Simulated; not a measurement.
# GeZn2Na4, PBE: a self-consistent calculation at fixed positions

Program: an electronic-structure code (development build), plane waves with its own PAW datasets. The cell is a crystal's, with a point defect. It was generated, and needn't be a real material.

## Input

Lengths are in Å, energies in eV and positions fractional. Keys for the starting density, mixing and convergence are left out.

```yaml
crystal:
  lattice:
    - [4.6096, 3.706443, -0.015679]
    - [4.526426, -3.603401, -0.064262]
    - [0.047834, -0.036014, -5.451881]
  atoms:
    - { symbol: Ge, position: [0.225206, 0.768986, 0.264515] }
    - { symbol: Zn, position: [0.524467, 0.489026, 0.041942] }
    - { symbol: Zn, position: [0.518166, 0.486063, 0.527918] }
    - { symbol: Na, position: [0.318224, 0.026762, 0.733179] }
    - { symbol: Na, position: [0.710368, 0.911377, 0.275166] }
    - { symbol: Na, position: [0.071529, 0.292335, 0.282293] }
    - { symbol: Na, position: [0.963174, 0.720291, 0.788197] }
kpoints:
  mp_grid: { grid: [3, 3, 4], shift: [0.0, 0.5, 0.5] }
magnetization:
  spin_polarized: false
scf:
  occupations: { method: fermi_dirac }
  lower_state_search: "off"
hamiltonian:
  pseudopotentials: { kind: paw }
  xc: pbe
basis:
  ecutwfc: 420
```

## Result

- Free energy: -16878.4901 eV per cell, -2411.2129 eV per atom (its zero depends on the PAW datasets)
- Energy extrapolated to zero smearing: -16878.4351 eV per cell
- Valence electrons: 74
- k-points at the start of the run: 18
- Spin: not polarised

Electrons near each atom are the smooth valence density's integral over a sphere (radii in Å: Ge 1.40, Zn 1.40, Na 1.40). The spheres may overlap, only waves up to 11 Å⁻¹ are summed, and the values aren't ionic charges.

| Atom | Electrons |
|---|---|
| Ge 1 | 12.89 |
| Zn 2 | 11.11 |
| Zn 3 | 11.09 |
| Na 4 | 8.26 |
| Na 5 | 8.29 |
| Na 6 | 8.25 |
| Na 7 | 8.25 |

Long-wave Fourier components of the smooth valence density, as its integral over the cell times exp(-iG·r), in electrons:

| h k l | d, Å | Re | Im |
|---|---|---|---|
| 1 0 0 | 5.771 | -9.60 | -10.6 |
| 0 1 0 | 5.644 | -8.77 | 13.7 |
| 0 0 1 | 5.451 | -3.13 | -13.3 |
| 1 1 0 | 4.567 | 14.2 | -0.52 |
| 1 0 1 | 3.964 | -0.87 | 0.18 |
| 0 1 1 | 3.963 | 0.53 | 2.86 |
| 1 0 -1 | 3.962 | 2.95 | 3.77 |
| 0 1 -1 | 3.879 | -3.75 | 0.79 |
| 1 -1 0 | 3.654 | 9.63 | -7.14 |
| 1 1 1 | 3.531 | -0.33 | -6.48 |
| 1 1 -1 | 3.470 | 0.95 | 10.2 |
| 1 -1 -1 | 3.054 | -22.5 | -7.11 |
| 1 -1 1 | 3.016 | 23.1 | 0.83 |
| 2 0 0 | 2.885 | 6.75 | -7.57 |

This state isn't known to be the ground state.
